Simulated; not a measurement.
# Bi4O8Br2Er2, PBE: a self-consistent calculation at fixed positions

Program: an electronic-structure code (development build), plane waves with its own PAW datasets. The cell is a slab in vacuum. It was generated, and needn't be a real material.

## Input

Lengths are in Å, energies in eV and positions fractional. Keys for the starting density, mixing and convergence are left out.

```yaml
crystal:
  lattice:
    - [4.044874, 0.0, 0.0]
    - [-0.063231, 9.214194, 0.0]
    - [0.0, 0.0, 15.911147]
  atoms:
    - { symbol: Bi, position: [0.615563, 0.719888, 0.171024] }
    - { symbol: Bi, position: [0.604989, 0.736955, 0.414661] }
    - { symbol: Bi, position: [0.5262, 0.259241, 0.169374] }
    - { symbol: Bi, position: [0.595251, 0.199961, 0.421162] }
    - { symbol: O, position: [0.046153, 0.826265, 0.174013] }
    - { symbol: O, position: [0.063772, 0.846798, 0.401996] }
    - { symbol: O, position: [0.511515, 0.82097, 0.061237] }
    - { symbol: O, position: [0.546243, 0.815187, 0.286241] }
    - { symbol: O, position: [0.060916, 0.175204, 0.16454] }
    - { symbol: O, position: [0.12023, 0.14235, 0.418656] }
    - { symbol: O, position: [0.507326, 0.118844, 0.048637] }
    - { symbol: O, position: [0.600641, 0.143055, 0.313348] }
    - { symbol: Br, position: [0.043749, 0.457452, 0.076051] }
    - { symbol: Br, position: [0.998933, 0.51857, 0.304908] }
    - { symbol: Er, position: [0.017078, 0.991123, 0.069033] }
    - { symbol: Er, position: [0.073952, 0.004504, 0.281529] }
kpoints:
  mp_grid: { grid: [5, 2, 1], shift: [0.5, 0.5, 0.0] }
magnetization:
  spin_polarized: false
scf:
  occupations: { method: fermi_dirac }
  lower_state_search: "off"
hamiltonian:
  pseudopotentials: { kind: paw }
  xc: pbe
basis:
  ecutwfc: 420
```

## Result

- Free energy: -83865.0739 eV per cell, -5241.5671 eV per atom (its zero depends on the PAW datasets)
- Energy extrapolated to zero smearing: -83864.4406 eV per cell
- Valence electrons: 166
- k-points at the start of the run: 5
- Spin: not polarised

Electrons near each atom are the smooth valence density's integral over a sphere (radii in Å: Bi 1.40, O 0.95, Br 1.40, Er 1.40). The spheres may overlap, only waves up to 11 Å⁻¹ are summed, and the values aren't ionic charges.

| Atom | Electrons |
|---|---|
| Bi 1 | 13.11 |
| Bi 2 | 12.69 |
| Bi 3 | 12.76 |
| Bi 4 | 13.41 |
| O 5 | 5.75 |
| O 6 | 5.60 |
| O 7 | 5.59 |
| O 8 | 5.69 |
| O 9 | 5.75 |
| O 10 | 5.72 |
| O 11 | 5.54 |
| O 12 | 5.87 |
| Br 13 | 6.03 |
| Br 14 | 6.03 |
| Er 15 | 19.95 |
| Er 16 | 19.93 |

Long-wave Fourier components of the smooth valence density, as its integral over the cell times exp(-iG·r), in electrons:

| h k l | d, Å | Re | Im |
|---|---|---|---|
| 0 0 1 | 15.911 | 11.2 | -112 |
| 0 1 0 | 9.214 | 53.6 | 2.32 |
| 0 1 1 | 7.974 | 10.9 | -34.1 |
| 0 1 -1 | 7.974 | 4.89 | 35.0 |
| 0 0 2 | 7.956 | -8.89 | -8.36 |
| 0 1 2 | 6.022 | -0.59 | -3.75 |
| 0 1 -2 | 6.022 | 0.59 | -2.81 |
| 0 0 3 | 5.304 | 1.55 | -40.5 |
| 0 2 0 | 4.607 | -13.5 | -11.3 |
| 0 1 3 | 4.597 | 14.3 | -9.25 |
| 0 1 -3 | 4.597 | 17.4 | 13.7 |
| 0 2 1 | 4.425 | 12.4 | 19.8 |
| 0 2 -1 | 4.425 | 26.0 | 0.78 |
| 1 0 0 | 4.045 | 5.83 | 5.60 |

This state isn't known to be the ground state.
